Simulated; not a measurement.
# Ir3Ru3As3, a composed functional: a self-consistent calculation at fixed positions

Program: an electronic-structure code (development build), plane waves with its own PAW datasets. The cell is a known structure type with other elements put in, at an estimated volume. It was generated, and needn't be a real material.

## Input

Lengths are in Å, energies in eV and positions fractional. Keys for the starting density, mixing and convergence are left out.

```yaml
crystal:
  lattice:
    - [6.561597, 0.0, 0.0]
    - [-3.280798, 5.682511, 0.0]
    - [0.0, 0.0, 3.639569]
  atoms:
    - { symbol: Ir, position: [0.594, 0.0, 0.5] }
    - { symbol: Ir, position: [0.406, 0.406, 0.5] }
    - { symbol: Ir, position: [0.0, 0.594, 0.5] }
    - { symbol: Ru, position: [0.257, 0.0, 0.0] }
    - { symbol: Ru, position: [0.743, 0.743, 0.0] }
    - { symbol: Ru, position: [0.0, 0.257, 0.0] }
    - { symbol: As, position: [0.0, 0.0, 0.5] }
    - { symbol: As, position: [0.3333, 0.6667, 0.0] }
    - { symbol: As, position: [0.6667, 0.3333, 0.0] }
kpoints:
  mp_grid: { grid: [3, 3, 5], shift: [0.0, 0.0, 0.0] }
magnetization:
  spin_polarized: false
scf:
  occupations: { method: fermi_dirac, width: 0.028 }
  lower_state_search: "off"
hamiltonian:
  pseudopotentials: { kind: paw }
  xc:
    exchange: { pbe: { weight: 1.0, kappa: 1.085, mu: 0.2064 } }
    correlation: { pbe: { weight: 1.0, beta: 0.0475 } }
basis:
  ecutwfc: 420
```

## Result

- Free energy: -68018.8701 eV per cell, -7557.6522 eV per atom (its zero depends on the PAW datasets)
- Energy extrapolated to zero smearing: -68018.8567 eV per cell
- Valence electrons: 144
- k-points at the start of the run: 12
- Spin: not polarised

Electrons near each atom are the smooth valence density's integral over a sphere (radii in Å: Ir 1.40, Ru 1.40, As 1.40). The spheres may overlap, only waves up to 11 Å⁻¹ are summed, and the values aren't ionic charges.

| Atom | Electrons |
|---|---|
| Ir 1 | 15.92 |
| Ir 2 | 15.92 |
| Ir 3 | 15.92 |
| Ru 4 | 15.36 |
| Ru 5 | 15.36 |
| Ru 6 | 15.36 |
| As 7 | 14.77 |
| As 8 | 14.50 |
| As 9 | 14.50 |

Long-wave Fourier components of the smooth valence density, as its integral over the cell times exp(-iG·r), in electrons:

| h k l | d, Å | Re | Im |
|---|---|---|---|
| 1 0 0 | 5.683 | 2.95 | 0.00 |
| 0 1 0 | 5.683 | 2.95 | 0.00 |
| 1 -1 0 | 5.683 | 2.93 | 0.00 |
| 0 0 1 | 3.640 | 9.71 | 0.00 |
| 1 1 0 | 3.281 | 6.49 | 0.27 |
| 2 -1 0 | 3.281 | 6.49 | -0.27 |
| 1 -2 0 | 3.281 | 6.49 | 0.27 |
| 0 1 1 | 3.065 | -4.59 | 0.00 |
| 0 1 -1 | 3.065 | -4.59 | 0.00 |
| 1 0 1 | 3.065 | -4.59 | 0.00 |
| 1 0 -1 | 3.065 | -4.59 | 0.00 |
| 1 -1 1 | 3.065 | -4.60 | 0.00 |
| 1 -1 -1 | 3.065 | -4.60 | 0.00 |
| 2 0 0 | 2.841 | 7.42 | 0.00 |

This state isn't known to be the ground state.
